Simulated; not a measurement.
# Na2Ga2Al2, PBE with spin-orbit coupling: a self-consistent calculation at fixed positions

Program: an electronic-structure code (development build), plane waves with its own PAW datasets. The cell is a known structure type with other elements put in, at an estimated volume. It was generated, and needn't be a real material.

## Input

Lengths are in Å, energies in eV and positions fractional. Keys for the starting density, mixing and convergence are left out.

```yaml
crystal:
  lattice:
    - [4.116714, 0.0, 0.0]
    - [0.0, 4.116714, 0.0]
    - [0.0, 0.0, 7.34266]
  atoms:
    - { symbol: Na, position: [0.25, 0.25, 0.618] }
    - { symbol: Na, position: [0.75, 0.75, 0.382] }
    - { symbol: Ga, position: [0.25, 0.25, 0.217] }
    - { symbol: Ga, position: [0.75, 0.75, 0.783] }
    - { symbol: Al, position: [0.75, 0.25, 0.0] }
    - { symbol: Al, position: [0.25, 0.75, 0.0] }
kpoints:
  mp_grid: { grid: [5, 5, 3], shift: [0.5, 0.5, 0.0] }
magnetization:
  noncollinear: true
  spin_orbit: true
scf:
  occupations: { method: fermi_dirac }
hamiltonian:
  pseudopotentials: { kind: paw_fr }
  xc: pbe
basis:
  ecutwfc: 420
```

## Result

- Free energy: -11614.5168 eV per cell, -1935.7528 eV per atom (its zero depends on the PAW datasets)
- Energy extrapolated to zero smearing: -11614.4830 eV per cell
- Valence electrons: 50
- k-points at the start of the run: 12
- Spin: spinor wavefunctions, with every site's spin moment under 0.01 μB

Electrons near each atom are the smooth valence density's integral over a sphere (radii in Å: Na 1.40, Ga 1.40, Al 1.40). The spheres may overlap, only waves up to 11 Å⁻¹ are summed, and the values aren't ionic charges.

| Atom | Electrons |
|---|---|
| Na 1 | 8.33 |
| Na 2 | 8.33 |
| Ga 3 | 12.13 |
| Ga 4 | 12.13 |
| Al 5 | 2.16 |
| Al 6 | 2.16 |

Long-wave Fourier components of the smooth valence density, as its integral over the cell times exp(-iG·r), in electrons:

| h k l | d, Å | Re | Im |
|---|---|---|---|
| 0 0 1 | 7.343 | -2.75 | 0.00 |
| 0 0 2 | 3.671 | -15.2 | 0.00 |
| 0 1 1 | 3.591 | -9.93 | 0.00 |
| 0 1 -1 | 3.591 | 9.93 | 0.00 |
| 1 0 1 | 3.591 | -9.93 | 0.00 |
| 1 0 -1 | 3.591 | 9.93 | 0.00 |
| 1 1 0 | 2.911 | -30.2 | 0.00 |
| 1 -1 0 | 2.911 | 30.2 | 0.00 |
| 0 1 2 | 2.740 | -19.6 | 0.00 |
| 0 1 -2 | 2.740 | 19.6 | 0.00 |
| 1 0 2 | 2.740 | -19.6 | 0.00 |
| 1 0 -2 | 2.740 | 19.6 | 0.00 |
| 1 1 1 | 2.706 | 6.40 | 0.00 |
| 1 1 -1 | 2.706 | 6.40 | 0.00 |

This state isn't known to be the ground state.
